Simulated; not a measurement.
# Ta2Te2Ge2, r2SCAN: a self-consistent calculation at fixed positions

Program: an electronic-structure code (development build), plane waves with its own PAW datasets. The cell is a known structure type with other elements put in, then strained and with its atoms displaced. It was generated, and needn't be a real material.

## Input

Lengths are in Å, energies in eV and positions fractional. Keys for the starting density, mixing and convergence are left out.

```yaml
crystal:
  lattice:
    - [3.826188, 0.122572, 0.033563]
    - [0.122572, 3.78931, -0.069703]
    - [0.073717, -0.153094, 8.313391]
  atoms:
    - { symbol: Ta, position: [0.033713, 0.512078, 0.244519] }
    - { symbol: Ta, position: [0.494855, 0.929455, 0.751559] }
    - { symbol: Te, position: [0.996633, 0.441451, 0.631372] }
    - { symbol: Te, position: [0.496169, 0.07075, 0.388631] }
    - { symbol: Ge, position: [0.9827, 0.995436, 0.001969] }
    - { symbol: Ge, position: [0.550332, 0.441865, 0.997413] }
kpoints:
  mp_grid: { grid: [5, 5, 2], shift: [0.0, 0.5, 0.0] }
magnetization:
  spin_polarized: false
scf:
  occupations: { method: fermi_dirac }
  lower_state_search: "off"
hamiltonian:
  pseudopotentials: { kind: paw }
  xc: r2scan
basis:
  ecutwfc: 500
```

## Result

- Free energy: -42483.3877 eV per cell, -7080.5646 eV per atom (its zero depends on the PAW datasets)
- Energy extrapolated to zero smearing: -42483.3262 eV per cell
- Valence electrons: 86
- k-points at the start of the run: 26
- Spin: not polarised

Electrons near each atom are the smooth valence density's integral over a sphere (radii in Å: Ta 1.40, Te 1.40, Ge 1.40). The spheres may overlap, only waves up to 11 Å⁻¹ are summed, and the values aren't ionic charges.

| Atom | Electrons |
|---|---|
| Ta 1 | 11.07 |
| Ta 2 | 11.12 |
| Te 3 | 14.33 |
| Te 4 | 14.30 |
| Ge 5 | 13.22 |
| Ge 6 | 13.22 |

Long-wave Fourier components of the smooth valence density, as its integral over the cell times exp(-iG·r), in electrons:

| h k l | d, Å | Re | Im |
|---|---|---|---|
| 0 0 1 | 8.308 | 5.70 | 1.39 |
| 0 0 2 | 4.154 | 6.02 | -0.49 |
| 1 0 0 | 3.820 | 0.28 | 2.50 |
| 0 1 0 | 3.781 | -0.41 | -8.18 |
| 1 0 1 | 3.496 | -0.20 | 3.46 |
| 0 1 -1 | 3.492 | 2.72 | 1.79 |
| 1 0 -1 | 3.445 | 3.27 | 5.16 |
| 0 1 1 | 3.394 | -2.87 | 3.38 |
| 0 1 -2 | 2.850 | 2.54 | -23.0 |
| 1 0 2 | 2.839 | -1.40 | -13.5 |
| 1 0 -2 | 2.785 | -1.85 | 23.8 |
| 1 1 0 | 2.779 | -8.71 | 0.92 |
| 0 0 3 | 2.769 | 28.8 | -2.10 |
| 0 1 2 | 2.745 | 3.76 | 9.51 |

This state isn't known to be the ground state.
